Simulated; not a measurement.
# Be2K2F7Pb, r2SCAN: a self-consistent calculation at fixed positions

Program: an electronic-structure code (development build), plane waves with its own PAW datasets. The cell is a crystal's, with a point defect. It was generated, and needn't be a real material.

## Input

Lengths are in Å, energies in eV and positions fractional. Keys for the starting density, mixing and convergence are left out.

```yaml
crystal:
  lattice:
    - [5.382951, 0.000282, 0.000149]
    - [-2.691231, 4.663999, -3.7e-05]
    - [-2.691208, 1.554623, 6.744754]
  atoms:
    - { symbol: Be, position: [0.399603, 0.589657, 0.222929] }
    - { symbol: Be, position: [0.601335, 0.39197, 0.786975] }
    - { symbol: K, position: [0.208426, 0.798093, 0.622852] }
    - { symbol: K, position: [0.793705, 0.206795, 0.383752] }
    - { symbol: F, position: [0.316928, 0.655852, 0.987532] }
    - { symbol: F, position: [0.646027, 0.329843, 0.9967] }
    - { symbol: Pb, position: [0.985902, 0.986518, 0.0093] }
    - { symbol: F, position: [0.258166, 0.711757, 0.284499] }
    - { symbol: F, position: [0.279199, 0.267797, 0.290833] }
    - { symbol: F, position: [0.725568, 0.260093, 0.70863] }
    - { symbol: F, position: [0.258818, 0.283218, 0.688607] }
    - { symbol: F, position: [0.723205, 0.74385, 0.700957] }
kpoints:
  mp_grid: { grid: [4, 4, 3], shift: [0.5, 0.5, 0.5] }
magnetization:
  spin_polarized: false
scf:
  occupations: { method: fermi_dirac }
  lower_state_search: "off"
hamiltonian:
  pseudopotentials: { kind: paw }
  xc: r2scan
basis:
  ecutwfc: 500
```

## Result

- Free energy: -20874.9922 eV per cell, -1739.5827 eV per atom (its zero depends on the PAW datasets)
- Energy extrapolated to zero smearing: -20874.9326 eV per cell
- Valence electrons: 85
- k-points at the start of the run: 24
- Spin: not polarised

Electrons near each atom are the smooth valence density's integral over a sphere (radii in Å: Be 1.31, K 1.40, F 0.96, Pb 1.40). The spheres may overlap, only waves up to 11 Å⁻¹ are summed, and the values aren't ionic charges.

| Atom | Electrons |
|---|---|
| Be 1 | 5.34 |
| Be 2 | 6.25 |
| K 3 | 7.87 |
| K 4 | 7.87 |
| F 5 | 6.77 |
| F 6 | 6.82 |
| Pb 7 | 11.73 |
| F 8 | 6.81 |
| F 9 | 6.81 |
| F 10 | 6.80 |
| F 11 | 6.79 |
| F 12 | 6.78 |

Long-wave Fourier components of the smooth valence density, as its integral over the cell times exp(-iG·r), in electrons:

| h k l | d, Å | Re | Im |
|---|---|---|---|
| 0 0 1 | 6.745 | 5.17 | 6.37 |
| 0 1 0 | 4.545 | 1.42 | -5.96 |
| 1 0 0 | 4.544 | 1.61 | -6.30 |
| 1 -1 -1 | 4.543 | 2.23 | -5.58 |
| 0 1 1 | 4.236 | -0.53 | 2.64 |
| 1 0 -1 | 4.234 | 11.8 | 3.52 |
| 1 -1 0 | 4.234 | 0.14 | 1.29 |
| 0 1 -1 | 3.429 | 2.31 | 3.08 |
| 1 0 1 | 3.429 | -8.89 | 0.12 |
| 1 -1 -2 | 3.428 | 3.88 | 4.20 |
| 0 0 2 | 3.372 | -4.95 | -4.95 |
| 0 1 2 | 3.057 | 12.5 | 2.59 |
| 1 -1 1 | 3.056 | 11.4 | 3.18 |
| 1 0 -2 | 3.056 | 7.82 | 5.76 |

This state isn't known to be the ground state.
